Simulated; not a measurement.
# Pb2Ca4Rh8, r2SCAN: a self-consistent calculation at fixed positions

Program: an electronic-structure code (development build), plane waves with its own PAW datasets. The cell is a known structure type with other elements put in, at an estimated volume. It was generated, and needn't be a real material.

## Input

Lengths are in Å, energies in eV and positions fractional. Keys for the starting density, mixing and convergence are left out.

```yaml
crystal:
  lattice:
    - [6.264014, 0.0, 0.0]
    - [0.0, 10.489431, 0.0]
    - [0.0, 0.0, 3.625008]
  atoms:
    - { symbol: Pb, position: [0.0, 0.0, 0.0] }
    - { symbol: Pb, position: [0.5, 0.5, 0.0] }
    - { symbol: Ca, position: [0.073, 0.3175, 0.5] }
    - { symbol: Ca, position: [0.927, 0.6825, 0.5] }
    - { symbol: Ca, position: [0.573, 0.1825, 0.5] }
    - { symbol: Ca, position: [0.427, 0.8175, 0.5] }
    - { symbol: Rh, position: [0.2379, 0.0492, 0.5] }
    - { symbol: Rh, position: [0.7621, 0.9508, 0.5] }
    - { symbol: Rh, position: [0.7379, 0.4508, 0.5] }
    - { symbol: Rh, position: [0.2621, 0.5492, 0.5] }
    - { symbol: Rh, position: [0.3611, 0.3009, 0.0] }
    - { symbol: Rh, position: [0.6389, 0.6991, 0.0] }
    - { symbol: Rh, position: [0.8611, 0.1991, 0.0] }
    - { symbol: Rh, position: [0.1389, 0.8009, 0.0] }
kpoints:
  mp_grid: { grid: [3, 2, 5], shift: [0.0, 0.5, 0.0] }
magnetization:
  spin_polarized: false
scf:
  occupations: { method: fermi_dirac }
  lower_state_search: "off"
hamiltonian:
  pseudopotentials: { kind: paw }
  xc: r2scan
basis:
  ecutwfc: 500
```

## Result

- Free energy: -82438.0626 eV per cell, -5888.4330 eV per atom (its zero depends on the PAW datasets)
- Energy extrapolated to zero smearing: -82437.9602 eV per cell
- Valence electrons: 204
- k-points at the start of the run: 6
- Spin: not polarised

Electrons near each atom are the smooth valence density's integral over a sphere (radii in Å: Pb 1.40, Ca 1.40, Rh 1.40). The spheres may overlap, only waves up to 11 Å⁻¹ are summed, and the values aren't ionic charges.

| Atom | Electrons |
|---|---|
| Pb 1 | 13.22 |
| Pb 2 | 13.22 |
| Ca 3 | 9.09 |
| Ca 4 | 9.09 |
| Ca 5 | 9.09 |
| Ca 6 | 9.09 |
| Rh 7 | 16.57 |
| Rh 8 | 16.57 |
| Rh 9 | 16.57 |
| Rh 10 | 16.57 |
| Rh 11 | 16.69 |
| Rh 12 | 16.69 |
| Rh 13 | 16.69 |
| Rh 14 | 16.69 |

Long-wave Fourier components of the smooth valence density, as its integral over the cell times exp(-iG·r), in electrons:

| h k l | d, Å | Re | Im |
|---|---|---|---|
| 1 1 0 | 5.378 | 26.6 | 0.00 |
| 1 -1 0 | 5.378 | 26.6 | 0.00 |
| 0 2 0 | 5.245 | 1.75 | 0.00 |
| 1 2 0 | 4.021 | 3.08 | 0.00 |
| 1 -2 0 | 4.021 | -3.08 | 0.00 |
| 0 0 1 | 3.625 | -8.34 | 0.00 |
| 2 0 0 | 3.132 | -22.1 | 0.00 |
| 1 3 0 | 3.053 | 13.7 | 0.00 |
| 1 -3 0 | 3.053 | 13.7 | 0.00 |
| 1 1 1 | 3.006 | 28.9 | 0.00 |
| 1 1 -1 | 3.006 | 28.9 | 0.00 |
| 1 -1 1 | 3.006 | 28.9 | 0.00 |
| 1 -1 -1 | 3.006 | 28.9 | 0.00 |
| 2 1 0 | 3.001 | 22.1 | 0.00 |

This state isn't known to be the ground state.
